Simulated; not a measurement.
# Fe2CoSi, PBE with spin-orbit coupling: a self-consistent calculation at fixed positions

Program: an electronic-structure code (development build), plane waves with its own PAW datasets. The cell is a known structure type with other elements put in, at an estimated volume. It was generated, and needn't be a real material.

## Input

Lengths are in Å, energies in eV and positions fractional. Keys for the starting density, mixing and convergence are left out.

```yaml
crystal:
  lattice:
    - [3.65631022, 0.0, 0.0]
    - [0.0, 3.65631022, 0.0]
    - [0.0, 0.0, 3.65631022]
  atoms:
    - { symbol: Fe, position: [0.0, 0.0, 0.0], spin: 3.24, spin_axis: [0.0, 0.0, 1.0] }
    - { symbol: Fe, position: [0.0, 0.5, 0.5], spin: 3.24, spin_axis: [0.86603, 0.0, -0.5] }
    - { symbol: Co, position: [0.5, 0.0, 0.5], spin: 2.43, spin_axis: [-0.86603, 0.0, -0.5] }
    - { symbol: Si, position: [0.5, 0.5, 0.0] }
kpoints:
  mp_grid: { grid: [5, 5, 5], shift: [0.0, 0.0, 0.0] }
magnetization:
  noncollinear: true
  spin_orbit: true
scf:
  occupations: { method: fermi_dirac }
hamiltonian:
  pseudopotentials: { kind: paw_fr }
  xc: pbe
basis:
  ecutwfc: 420
```

## Result

The moments were held by a constraint that the input above leaves out: spin_locking {"lock_directions": true}.

- Free energy: -14724.1032 eV per cell, -3681.0258 eV per atom (its zero depends on the PAW datasets)
- Energy extrapolated to zero smearing: -14724.0102 eV per cell
- Valence electrons: 53
- k-points at the start of the run: 39
- Spin: spinor wavefunctions
- Total spin moment of the cell: about (1.8, 0.0, 1.0) μB

Electrons near each atom are the smooth valence density's integral over a sphere (radii in Å: Fe 1.40, Co 1.39, Si 1.40). The spheres may overlap, only waves up to 11 Å⁻¹ are summed, and the values aren't ionic charges. The spin moments are the program's own, under a smooth weight round each atom that overlaps its neighbours', so an atom can show some of a neighbour's spin and they needn't add up to the total.

| Atom | Electrons | Spin moment (x, y, z), μB |
|---|---|---|
| Fe 1 | 15.86 | 0.01, 0.00, 1.99 |
| Fe 2 | 15.86 | 1.73, 0.00, -0.98 |
| Co 3 | 16.84 | 0.01, 0.00, 0.01 |
| Si 4 | 3.66 | -0.01, 0.00, -0.01 |

Long-wave Fourier components of the smooth valence density, as the integral over the cell of the density times exp(-iG·r), in electrons:

| h k l | d, Å | Re | Im |
|---|---|---|---|
| 0 0 1 | 3.656 | -12.1 | 0.00 |
| 0 1 0 | 3.656 | 12.1 | 0.00 |
| 1 0 0 | 3.656 | 9.78 | 0.00 |
| 0 1 1 | 2.585 | 8.55 | 0.00 |
| 0 1 -1 | 2.585 | 8.55 | 0.00 |
| 1 0 1 | 2.585 | 11.0 | 0.00 |
| 1 0 -1 | 2.585 | 11.0 | 0.00 |
| 1 1 0 | 2.585 | -11.0 | 0.00 |
| 1 -1 0 | 2.585 | -11.0 | 0.00 |
| 1 1 1 | 2.111 | 27.6 | 0.00 |
| 1 1 -1 | 2.111 | 27.6 | 0.00 |
| 1 -1 1 | 2.111 | 27.6 | 0.00 |
| 1 -1 -1 | 2.111 | 27.6 | 0.00 |
| 0 0 2 | 1.828 | 23.8 | 0.00 |
